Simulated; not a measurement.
# Li2Be2Si2O6, r2SCAN: a self-consistent calculation at fixed positions

Program: an electronic-structure code (development build), plane waves with its own PAW datasets. The cell is a known structure type with other elements put in, then strained and with its atoms displaced. It was generated, and needn't be a real material.

## Input

Lengths are in Å, energies in eV and positions fractional. Keys for the starting density, mixing and convergence are left out.

```yaml
crystal:
  lattice:
    - [5.00542, 0.005269, 0.007938]
    - [2.461274, 4.456571, 0.015004]
    - [1.980646, 1.637543, 5.872209]
  atoms:
    - { symbol: Li, position: [0.736697, 0.135311, 0.158328] }
    - { symbol: Li, position: [0.264841, 0.86251, 0.837977] }
    - { symbol: Be, position: [0.357047, 0.726, 0.34655] }
    - { symbol: Be, position: [0.637811, 0.282649, 0.656649] }
    - { symbol: Si, position: [0.062611, 0.406085, 0.267904] }
    - { symbol: Si, position: [0.924843, 0.599167, 0.725874] }
    - { symbol: O, position: [0.121949, 0.696523, 0.207404] }
    - { symbol: O, position: [0.870591, 0.311593, 0.793458] }
    - { symbol: O, position: [0.334038, 0.094174, 0.265324] }
    - { symbol: O, position: [0.672057, 0.902273, 0.73913] }
    - { symbol: O, position: [0.255204, 0.579699, 0.660511] }
    - { symbol: O, position: [0.732465, 0.437225, 0.336837] }
kpoints:
  mp_grid: { grid: [4, 4, 3], shift: [0.0, 0.0, 0.5] }
magnetization:
  spin_polarized: false
scf:
  occupations: { method: methfessel_paxton, width: 0.1167 }
  lower_state_search: "off"
hamiltonian:
  pseudopotentials: { kind: paw }
  xc: r2scan
basis:
  ecutwfc: 500
```

## Result

- Free energy: -5295.5687 eV per cell, -441.2974 eV per atom (its zero depends on the PAW datasets)
- Energy extrapolated to zero smearing: -5295.5686 eV per cell
- Valence electrons: 54
- k-points at the start of the run: 26
- Spin: not polarised

Electrons near each atom are the smooth valence density's integral over a sphere (radii in Å: Li 1.40, Be 1.31, Si 1.40, O 0.95). The spheres may overlap, only waves up to 11 Å⁻¹ are summed, and the values aren't ionic charges.

| Atom | Electrons |
|---|---|
| Li 1 | 2.95 |
| Li 2 | 2.91 |
| Be 3 | 3.01 |
| Be 4 | 2.83 |
| Si 5 | 7.79 |
| Si 6 | 8.17 |
| O 7 | 5.93 |
| O 8 | 5.97 |
| O 9 | 5.96 |
| O 10 | 6.00 |
| O 11 | 5.97 |
| O 12 | 5.98 |

Long-wave Fourier components of the smooth valence density, as its integral over the cell times exp(-iG·r), in electrons:

| h k l | d, Å | Re | Im |
|---|---|---|---|
| 0 0 1 | 5.865 | -3.26 | -0.04 |
| 1 0 0 | 4.324 | 3.67 | 0.36 |
| 0 1 0 | 4.287 | -5.25 | 0.81 |
| 1 1 1 | 4.157 | -1.50 | 0.18 |
| 0 1 1 | 4.018 | 1.46 | -0.38 |
| 1 1 0 | 3.988 | 0.84 | -0.10 |
| 1 0 1 | 3.778 | -3.25 | 0.51 |
| 1 0 -1 | 3.243 | 7.76 | 0.02 |
| 0 1 -1 | 3.086 | 7.49 | -0.23 |
| 1 1 2 | 3.001 | 17.9 | -0.15 |
| 0 0 2 | 2.933 | -23.9 | 0.11 |
| 1 1 -1 | 2.817 | 1.45 | -0.05 |
| 0 1 2 | 2.799 | 4.64 | -0.40 |
| 1 0 2 | 2.628 | -7.06 | -0.85 |

This state isn't known to be the ground state.
